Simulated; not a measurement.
# Ag2Si2Ce, PBE: a self-consistent calculation at fixed positions

Program: an electronic-structure code (development build), plane waves with its own PAW datasets. The cell is a known structure type with other elements put in, then strained and with its atoms displaced. It was generated, and needn't be a real material.

## Input

Lengths are in Å, energies in eV and positions fractional. Keys for the starting density, mixing and convergence are left out.

```yaml
crystal:
  lattice:
    - [0.003211, 4.404534, -0.002153]
    - [4.411223, 0.003211, 0.008361]
    - [2.196664, 2.20659, -5.565832]
  atoms:
    - { symbol: Ag, position: [0.722515, 0.225376, 0.526125] }
    - { symbol: Ag, position: [0.251153, 0.771027, 0.515414] }
    - { symbol: Si, position: [0.376376, 0.389958, 0.237471] }
    - { symbol: Si, position: [0.589664, 0.571022, 0.768049] }
    - { symbol: Ce, position: [0.036067, 0.021515, 0.971039] }
kpoints:
  mp_grid: { grid: [5, 5, 3], shift: [0.5, 0.0, 0.0] }
magnetization:
  spin_polarized: false
scf:
  occupations: { method: fermi_dirac }
  lower_state_search: "off"
hamiltonian:
  pseudopotentials: { kind: paw }
  xc: pbe
basis:
  ecutwfc: 420
```

## Result

- Free energy: -23029.6669 eV per cell, -4605.9334 eV per atom (its zero depends on the PAW datasets)
- Energy extrapolated to zero smearing: -23029.5292 eV per cell
- Valence electrons: 58
- k-points at the start of the run: 38
- Spin: not polarised

Electrons near each atom are the smooth valence density's integral over a sphere (radii in Å: Ag 1.40, Si 1.40, Ce 1.40). The spheres may overlap, only waves up to 11 Å⁻¹ are summed, and the values aren't ionic charges.

| Atom | Electrons |
|---|---|
| Ag 1 | 18.17 |
| Ag 2 | 18.15 |
| Si 3 | 3.14 |
| Si 4 | 3.33 |
| Ce 5 | 9.23 |

Long-wave Fourier components of the smooth valence density, as the integral over the cell of the density times exp(-iG·r), in electrons:

| h k l | d, Å | Re | Im |
|---|---|---|---|
| 0 0 1 | 5.569 | -23.9 | 5.93 |
| 0 1 0 | 4.107 | 7.68 | -1.32 |
| 1 0 1 | 4.097 | 5.72 | -0.66 |
| 0 1 1 | 4.096 | 1.07 | 0.44 |
| 1 0 0 | 4.095 | 0.77 | -2.14 |
| 1 1 1 | 3.119 | -18.5 | 0.56 |
| 1 -1 0 | 3.115 | -18.8 | -2.34 |
| 0 1 -1 | 2.846 | 0.46 | -1.81 |
| 1 0 2 | 2.840 | 4.70 | 0.75 |
| 1 0 -1 | 2.837 | 7.61 | -0.90 |
| 0 1 2 | 2.835 | 7.06 | 0.60 |
| 0 0 2 | 2.784 | 24.9 | -4.64 |
| 1 1 0 | 2.724 | 26.6 | 0.91 |
| 1 -1 1 | 2.722 | 27.3 | -1.02 |

This state isn't known to be the ground state. Spin polarisation was switched off, and a magnetic state may lie much lower.
